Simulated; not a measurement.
# Tl4Pb2Cd2, r2SCAN: a self-consistent calculation at fixed positions

Program: an electronic-structure code (development build), plane waves with its own PAW datasets. The cell is a known structure type with other elements put in, then strained and with its atoms displaced. It was generated, and needn't be a real material.

## Input

Lengths are in Å, energies in eV and positions fractional. Keys for the starting density, mixing and convergence are left out.

```yaml
crystal:
  lattice:
    - [-6.15028, -0.008847, 0.020405]
    - [-0.023199, -4.108977, 5.424471]
    - [-0.011415, 3.861658, 5.230273]
  atoms:
    - { symbol: Tl, position: [0.752829, 0.332284, 0.008991] }
    - { symbol: Tl, position: [0.260574, 0.018166, 0.294024] }
    - { symbol: Tl, position: [0.735945, 0.948949, 0.703173] }
    - { symbol: Tl, position: [0.256993, 0.678088, 0.953471] }
    - { symbol: Pb, position: [0.752795, 0.768397, 0.229578] }
    - { symbol: Pb, position: [0.257908, 0.212004, 0.782717] }
    - { symbol: Cd, position: [0.988106, 0.491382, 0.510564] }
    - { symbol: Cd, position: [0.492663, 0.518237, 0.495184] }
kpoints:
  mp_grid: { grid: [3, 3, 3], shift: [0.0, 0.5, 0.0] }
magnetization:
  spin_polarized: false
scf:
  occupations: { method: fermi_dirac, width: 0.0128 }
  lower_state_search: "off"
hamiltonian:
  pseudopotentials: { kind: paw }
  xc: r2scan
basis:
  ecutwfc: 500
```

## Result

- Free energy: -86211.0117 eV per cell, -10776.3765 eV per atom (its zero depends on the PAW datasets)
- Energy extrapolated to zero smearing: -86211.0117 eV per cell
- Valence electrons: 120
- k-points at the start of the run: 14
- Spin: not polarised

Electrons near each atom are the smooth valence density's integral over a sphere (radii in Å: Tl 1.40, Pb 1.40, Cd 1.40). The spheres may overlap, only waves up to 11 Å⁻¹ are summed, and the values aren't ionic charges.

| Atom | Electrons |
|---|---|
| Tl 1 | 11.19 |
| Tl 2 | 11.19 |
| Tl 3 | 11.19 |
| Tl 4 | 11.19 |
| Pb 5 | 12.15 |
| Pb 6 | 12.09 |
| Cd 7 | 18.79 |
| Cd 8 | 18.81 |

Long-wave Fourier components of the smooth valence density, as its integral over the cell times exp(-iG·r), in electrons:

| h k l | d, Å | Re | Im |
|---|---|---|---|
| 0 1 0 | 6.527 | -20.7 | 3.92 |
| 0 0 1 | 6.236 | -16.7 | 2.97 |
| 1 0 0 | 6.150 | -2.38 | 0.53 |
| 0 1 1 | 5.323 | 34.5 | -3.35 |
| 1 1 0 | 4.490 | -8.81 | -5.52 |
| 1 -1 0 | 4.463 | 5.84 | 0.10 |
| 1 0 1 | 4.383 | 5.39 | -0.41 |
| 1 0 -1 | 4.375 | -5.05 | -1.57 |
| 1 1 1 | 4.038 | -0.71 | 0.55 |
| 1 -1 -1 | 4.012 | 1.85 | -0.66 |
| 0 1 -1 | 3.982 | 6.63 | -1.50 |
| 1 1 -1 | 3.347 | 24.2 | 2.83 |
| 1 -1 1 | 3.338 | -23.6 | -4.63 |
| 0 2 1 | 3.300 | -41.3 | 0.03 |

This state isn't known to be the ground state.
